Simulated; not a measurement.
# S2O2Zn2, LDA: a self-consistent calculation at fixed positions

Program: an electronic-structure code (development build), plane waves with its own PAW datasets. The cell is disordered. It was generated, and needn't be a real material.

## Input

Lengths are in Å, energies in eV and positions fractional. Keys for the starting density, mixing and convergence are left out.

```yaml
crystal:
  lattice:
    - [4.604496, 0.151352, 0.390474]
    - [0.568847, 5.132466, -0.120136]
    - [-0.144567, -0.530748, 3.627608]
  atoms:
    - { symbol: S, position: [0.723229, 0.347851, 0.218677] }
    - { symbol: S, position: [0.016095, 0.893892, 0.124143] }
    - { symbol: O, position: [0.177332, 0.248527, 0.959283] }
    - { symbol: O, position: [0.487865, 0.728883, 0.108107] }
    - { symbol: Zn, position: [0.604366, 0.983714, 0.664466] }
    - { symbol: Zn, position: [0.197313, 0.53647, 0.529511] }
kpoints:
  mp_grid: { grid: [4, 4, 5], shift: [0.5, 0.0, 0.0] }
magnetization:
  spin_polarized: false
scf:
  occupations: { method: fermi_dirac, width: 0.1247 }
  lower_state_search: "off"
hamiltonian:
  pseudopotentials: { kind: paw }
  xc: lda
basis:
  ecutwfc: 420
```

## Result

- Free energy: -9336.4016 eV per cell, -1556.0669 eV per atom (its zero depends on the PAW datasets)
- Energy extrapolated to zero smearing: -9336.3263 eV per cell
- Valence electrons: 48
- k-points at the start of the run: 40
- Spin: not polarised

Electrons near each atom are the smooth valence density's integral over a sphere (radii in Å: S 1.32, O 0.95, Zn 1.40). The spheres may overlap, only waves up to 11 Å⁻¹ are summed, and the values aren't ionic charges.

| Atom | Electrons |
|---|---|
| S 1 | 5.09 |
| S 2 | 5.13 |
| O 3 | 5.40 |
| O 4 | 5.40 |
| Zn 5 | 10.97 |
| Zn 6 | 10.98 |

Long-wave Fourier components of the smooth valence density, as its integral over the cell times exp(-iG·r), in electrons:

| h k l | d, Å | Re | Im |
|---|---|---|---|
| 0 1 0 | 5.032 | 0.44 | 2.40 |
| 1 0 0 | 4.568 | -4.19 | -4.81 |
| 1 1 0 | 3.666 | -6.32 | 7.48 |
| 0 0 1 | 3.607 | -2.26 | 2.27 |
| 0 1 -1 | 3.216 | 2.80 | -8.76 |
| 1 -1 0 | 3.156 | -6.44 | 15.8 |
| 1 0 1 | 2.925 | 0.73 | -1.79 |
| 1 0 -1 | 2.745 | 0.79 | 4.38 |
| 0 1 1 | 2.712 | 5.88 | 3.28 |
| 1 1 -1 | 2.677 | 9.90 | -3.72 |
| 1 -1 1 | 2.585 | 5.24 | -9.98 |
| 0 2 0 | 2.516 | 6.43 | 0.51 |
| 1 1 1 | 2.477 | -4.03 | -22.5 |
| 1 2 0 | 2.358 | -6.52 | 1.06 |

This state isn't known to be the ground state.
